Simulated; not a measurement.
# MgF2, PBE: a self-consistent calculation at fixed positions

Program: an electronic-structure code (development build), plane waves with its own PAW datasets. The cell is a known structure type with other elements put in, then strained and with its atoms displaced. It was generated, and needn't be a real material.

## Input

Lengths are in Å, energies in eV and positions fractional. Keys for the starting density, mixing and convergence are left out.

```yaml
crystal:
  lattice:
    - [3.032354, 0.001604, 0.01376]
    - [-1.514788, 2.621825, -0.011017]
    - [0.022608, -0.007849, 4.934432]
  atoms:
    - { symbol: Mg, position: [0.988705, 0.957677, 0.997452] }
    - { symbol: F, position: [0.298151, 0.650155, 0.245537] }
    - { symbol: F, position: [0.685806, 0.31351, 0.751029] }
kpoints:
  mp_grid: { grid: [7, 7, 4], shift: [0.5, 0.5, 0.0] }
magnetization:
  spin_polarized: false
scf:
  occupations: { method: fermi_dirac }
  lower_state_search: "off"
hamiltonian:
  pseudopotentials: { kind: paw }
  xc: pbe
basis:
  ecutwfc: 420
```

## Result

- Free energy: -3544.5786 eV per cell, -1181.5262 eV per atom (its zero depends on the PAW datasets)
- Energy extrapolated to zero smearing: -3544.5786 eV per cell
- Valence electrons: 24
- k-points at the start of the run: 99
- Spin: not polarised

Electrons near each atom are the smooth valence density's integral over a sphere (radii in Å: Mg 1.40, F 0.96). The spheres may overlap, only waves up to 11 Å⁻¹ are summed, and the values aren't ionic charges.

| Atom | Electrons |
|---|---|
| Mg 1 | 9.27 |
| F 2 | 6.70 |
| F 3 | 6.70 |

Long-wave Fourier components of the smooth valence density, as its integral over the cell times exp(-iG·r), in electrons:

| h k l | d, Å | Re | Im |
|---|---|---|---|
| 0 0 1 | 4.934 | 8.50 | 0.13 |
| 1 0 0 | 2.626 | 3.14 | 0.30 |
| 1 -1 0 | 2.624 | -0.05 | -0.88 |
| 0 1 0 | 2.623 | 1.46 | 1.19 |
| 0 0 2 | 2.467 | -3.16 | 0.00 |
| 1 -1 1 | 2.326 | 13.1 | -1.49 |
| 1 0 1 | 2.325 | -2.46 | 0.01 |
| 0 1 -1 | 2.319 | -2.01 | 0.73 |
| 0 1 1 | 2.313 | 13.9 | 2.74 |
| 1 0 -1 | 2.312 | 14.9 | 0.69 |
| 1 -1 -1 | 2.308 | -0.99 | -0.79 |
| 1 -1 2 | 1.806 | 10.1 | -1.07 |
| 1 0 2 | 1.804 | 7.46 | 0.71 |
| 0 1 -2 | 1.800 | 8.36 | 1.54 |

This state isn't known to be the ground state.
